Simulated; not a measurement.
# Nb2MnBa3O9, revPBE: a self-consistent calculation at fixed positions

Program: an electronic-structure code (development build), plane waves with its own PAW datasets. The cell is disordered. It was generated, and needn't be a real material.

## Input

Lengths are in Å, energies in eV and positions fractional. Keys for the starting density, mixing and convergence are left out.

```yaml
crystal:
  lattice:
    - [5.707018, 0.974759, 0.625327]
    - [0.32007, 6.630343, -0.132671]
    - [0.661563, -0.076825, 6.125158]
  atoms:
    - { symbol: Nb, position: [0.560474, 0.853186, 0.497165] }
    - { symbol: Nb, position: [0.531409, 0.448613, 0.684143] }
    - { symbol: Mn, position: [0.645027, 0.031261, 0.101831] }
    - { symbol: Ba, position: [0.036889, 0.768771, 0.686646] }
    - { symbol: Ba, position: [0.089532, 0.254831, 0.636942] }
    - { symbol: Ba, position: [0.135649, 0.487411, 0.137998] }
    - { symbol: O, position: [0.753621, 0.32546, 0.337139] }
    - { symbol: O, position: [0.588625, 0.362963, 0.141204] }
    - { symbol: O, position: [0.534485, 0.191939, 0.423761] }
    - { symbol: O, position: [0.491483, 0.092151, 0.818405] }
    - { symbol: O, position: [0.412047, 0.72383, 0.222949] }
    - { symbol: O, position: [0.637755, 0.685953, 0.893837] }
    - { symbol: O, position: [0.219277, 0.072748, 0.972888] }
    - { symbol: O, position: [0.982433, 0.117179, 0.25435] }
    - { symbol: O, position: [0.668618, 0.564905, 0.254312] }
kpoints:
  mp_grid: { grid: [3, 3, 3], shift: [0.0, 0.0, 0.0] }
magnetization:
  spin_polarized: false
scf:
  occupations: { method: methfessel_paxton, width: 0.0738 }
  lower_state_search: "off"
hamiltonian:
  pseudopotentials: { kind: paw }
  xc: revpbe
basis:
  ecutwfc: 420
```

## Result

- Free energy: -35978.7616 eV per cell, -2398.5841 eV per atom (its zero depends on the PAW datasets)
- Energy extrapolated to zero smearing: -35978.7603 eV per cell
- Valence electrons: 125
- k-points at the start of the run: 14
- Spin: not polarised

Electrons near each atom are the smooth valence density's integral over a sphere (radii in Å: Nb 1.40, Mn 1.40, Ba 1.40, O 0.95). The spheres may overlap, only waves up to 11 Å⁻¹ are summed, and the values aren't ionic charges.

| Atom | Electrons |
|---|---|
| Nb 1 | 11.21 |
| Nb 2 | 11.22 |
| Mn 3 | 14.17 |
| Ba 4 | 7.56 |
| Ba 5 | 7.55 |
| Ba 6 | 7.49 |
| O 7 | 5.60 |
| O 8 | 5.55 |
| O 9 | 5.63 |
| O 10 | 5.52 |
| O 11 | 5.48 |
| O 12 | 5.47 |
| O 13 | 5.43 |
| O 14 | 5.43 |
| O 15 | 5.56 |

Long-wave Fourier components of the smooth valence density, as its integral over the cell times exp(-iG·r), in electrons:

| h k l | d, Å | Re | Im |
|---|---|---|---|
| 0 1 0 | 6.470 | 4.15 | -8.78 |
| 0 0 1 | 6.007 | 1.41 | -10.3 |
| 1 0 0 | 5.550 | -30.6 | 16.2 |
| 1 1 0 | 4.771 | -1.29 | -2.79 |
| 1 0 1 | 4.616 | 13.0 | 1.92 |
| 0 1 -1 | 4.577 | 11.4 | 0.15 |
| 0 1 1 | 4.246 | 0.51 | -3.27 |
| 1 1 1 | 4.008 | -6.47 | -1.06 |
| 1 -1 0 | 3.813 | -1.89 | 3.76 |
| 1 0 -1 | 3.691 | -11.8 | -3.29 |
| 1 -1 1 | 3.549 | 11.1 | 13.7 |
| 1 1 -1 | 3.513 | -2.26 | 12.1 |
| 0 2 0 | 3.235 | 3.84 | -6.42 |
| 1 2 0 | 3.113 | -9.92 | 0.93 |

This state isn't known to be the ground state.
